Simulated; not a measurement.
# Lu2V2P8, PBE with spin-orbit coupling: a self-consistent calculation at fixed positions

Program: an electronic-structure code (development build), plane waves with its own PAW datasets. The cell is a known structure type with other elements put in, at an estimated volume. It was generated, and needn't be a real material.

## Input

Lengths are in Å, energies in eV and positions fractional. Keys for the starting density, mixing and convergence are left out.

```yaml
crystal:
  lattice:
    - [-4.106885, 4.106885, 3.654627]
    - [4.106885, -4.106885, 3.654627]
    - [4.106885, 4.106885, -3.654627]
  atoms:
    - { symbol: Lu, position: [0.875, 0.125, 0.75] }
    - { symbol: Lu, position: [0.125, 0.875, 0.25] }
    - { symbol: V, position: [0.625, 0.375, 0.25] }
    - { symbol: V, position: [0.375, 0.625, 0.75] }
    - { symbol: P, position: [0.6442, 0.2068, 0.4374] }
    - { symbol: P, position: [0.2068, 0.2694, 0.5626] }
    - { symbol: P, position: [0.2694, 0.2068, 0.0626] }
    - { symbol: P, position: [0.2068, 0.6442, 0.9374] }
    - { symbol: P, position: [0.3558, 0.7932, 0.5626] }
    - { symbol: P, position: [0.7932, 0.3558, 0.0626] }
    - { symbol: P, position: [0.7306, 0.7932, 0.9374] }
    - { symbol: P, position: [0.7932, 0.7306, 0.4374] }
kpoints:
  mp_grid: { grid: [4, 4, 3], shift: [0.5, 0.5, 0.5] }
magnetization:
  noncollinear: true
  spin_orbit: true
scf:
  occupations: { method: fermi_dirac }
hamiltonian:
  pseudopotentials: { kind: paw_fr }
  xc: pbe
basis:
  ecutwfc: 420
```

## Result

- Free energy: -41363.8209 eV per cell, -3446.9851 eV per atom (its zero depends on the PAW datasets)
- Energy extrapolated to zero smearing: -41363.7096 eV per cell
- Valence electrons: 116
- k-points at the start of the run: 16
- Spin: spinor wavefunctions, with every site's spin moment under 0.01 μB

Electrons near each atom are the smooth valence density's integral over a sphere (radii in Å: Lu 1.40, V 1.40, P 1.39). The spheres may overlap, only waves up to 11 Å⁻¹ are summed, and the values aren't ionic charges.

| Atom | Electrons |
|---|---|
| Lu 1 | 23.09 |
| Lu 2 | 23.09 |
| V 3 | 14.05 |
| V 4 | 14.05 |
| P 5 | 4.78 |
| P 6 | 4.78 |
| P 7 | 4.78 |
| P 8 | 4.78 |
| P 9 | 4.78 |
| P 10 | 4.78 |
| P 11 | 4.78 |
| P 12 | 4.78 |

Long-wave Fourier components of the smooth valence density, as its integral over the cell times exp(-iG·r), in electrons:

| h k l | d, Å | Re | Im |
|---|---|---|---|
| 0 1 0 | 5.460 | 13.4 | 0.00 |
| 0 1 -1 | 5.460 | -13.4 | 0.00 |
| 1 0 0 | 5.460 | 13.4 | 0.00 |
| 1 0 -1 | 5.460 | 13.4 | 0.00 |
| 1 -1 1 | 4.107 | -63.6 | 0.00 |
| 1 -1 -1 | 4.107 | 63.6 | 0.00 |
| 0 1 1 | 3.282 | 8.12 | 0.00 |
| 0 1 -2 | 3.282 | -8.12 | 0.00 |
| 1 0 1 | 3.282 | -8.12 | 0.00 |
| 1 0 -2 | 3.282 | -8.12 | 0.00 |
| 1 -2 0 | 3.282 | -8.12 | 0.00 |
| 1 -2 1 | 3.282 | -8.12 | 0.00 |
| 2 -1 0 | 3.282 | -8.12 | 0.00 |
| 2 -1 -1 | 3.282 | 8.12 | 0.00 |

This state isn't known to be the ground state.
